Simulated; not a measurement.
# CeNi5, PBE: a self-consistent calculation at fixed positions

Program: an electronic-structure code (development build), plane waves with its own PAW datasets. The cell matches entry 1524202 of the Crystallography Open Database, at 1.016 times its volume per atom.

## Input

Lengths are in Å, energies in eV and positions fractional. Keys for the starting density, mixing and convergence are left out.

```yaml
crystal:
  lattice:
    - [4.904721, 0.0, 0.0]
    - [-2.452361, 4.247615, 0.0]
    - [0.0, 0.0, 4.015056]
  atoms:
    - { symbol: Ce, position: [0.0, 0.0, 0.0] }
    - { symbol: Ni, position: [0.3333, 0.6667, 0.0] }
    - { symbol: Ni, position: [0.6666, 0.3333, 0.0] }
    - { symbol: Ni, position: [0.5, 0.0, 0.5] }
    - { symbol: Ni, position: [0.5, 0.5, 0.5] }
    - { symbol: Ni, position: [0.0, 0.5, 0.5] }
kpoints:
  mp_grid: { grid: [4, 4, 5], shift: [0.0, 0.0, 0.5] }
magnetization:
  spin_polarized: false
scf:
  occupations: { method: fermi_dirac, width: 0.0187 }
  lower_state_search: "off"
hamiltonian:
  pseudopotentials: { kind: paw }
  xc: pbe
basis:
  ecutwfc: 420
```

## Result

- Free energy: -35776.2309 eV per cell, -5962.7052 eV per atom (its zero depends on the PAW datasets)
- Energy extrapolated to zero smearing: -35776.2229 eV per cell
- Valence electrons: 102
- k-points at the start of the run: 21
- Spin: not polarised

Electrons near each atom are the smooth valence density's integral over a sphere (radii in Å: Ce 1.40, Ni 1.38). The spheres may overlap, only waves up to 11 Å⁻¹ are summed, and the values aren't ionic charges.

| Atom | Electrons |
|---|---|
| Ce 1 | 9.41 |
| Ni 2 | 17.93 |
| Ni 3 | 17.93 |
| Ni 4 | 17.89 |
| Ni 5 | 17.89 |
| Ni 6 | 17.89 |

Long-wave Fourier components of the smooth valence density, as its integral over the cell times exp(-iG·r), in electrons:

| h k l | d, Å | Re | Im |
|---|---|---|---|
| 0 1 0 | 4.248 | -23.9 | 0.00 |
| 1 -1 0 | 4.248 | -23.9 | 0.00 |
| 1 0 0 | 4.248 | -23.9 | 0.00 |
| 0 0 1 | 4.015 | -8.40 | 0.00 |
| 0 1 1 | 2.918 | 4.34 | 0.00 |
| 0 1 -1 | 2.918 | 4.34 | 0.00 |
| 1 -1 1 | 2.918 | 4.33 | 0.00 |
| 1 -1 -1 | 2.918 | 4.33 | 0.00 |
| 1 0 1 | 2.918 | 4.33 | 0.00 |
| 1 0 -1 | 2.918 | 4.33 | 0.00 |
| 1 1 0 | 2.452 | 15.0 | 0.01 |
| 1 -2 0 | 2.452 | 15.0 | 0.01 |
| 2 -1 0 | 2.452 | 15.0 | 0.02 |
| 0 2 0 | 2.124 | 23.7 | 0.00 |

This state isn't known to be the ground state.
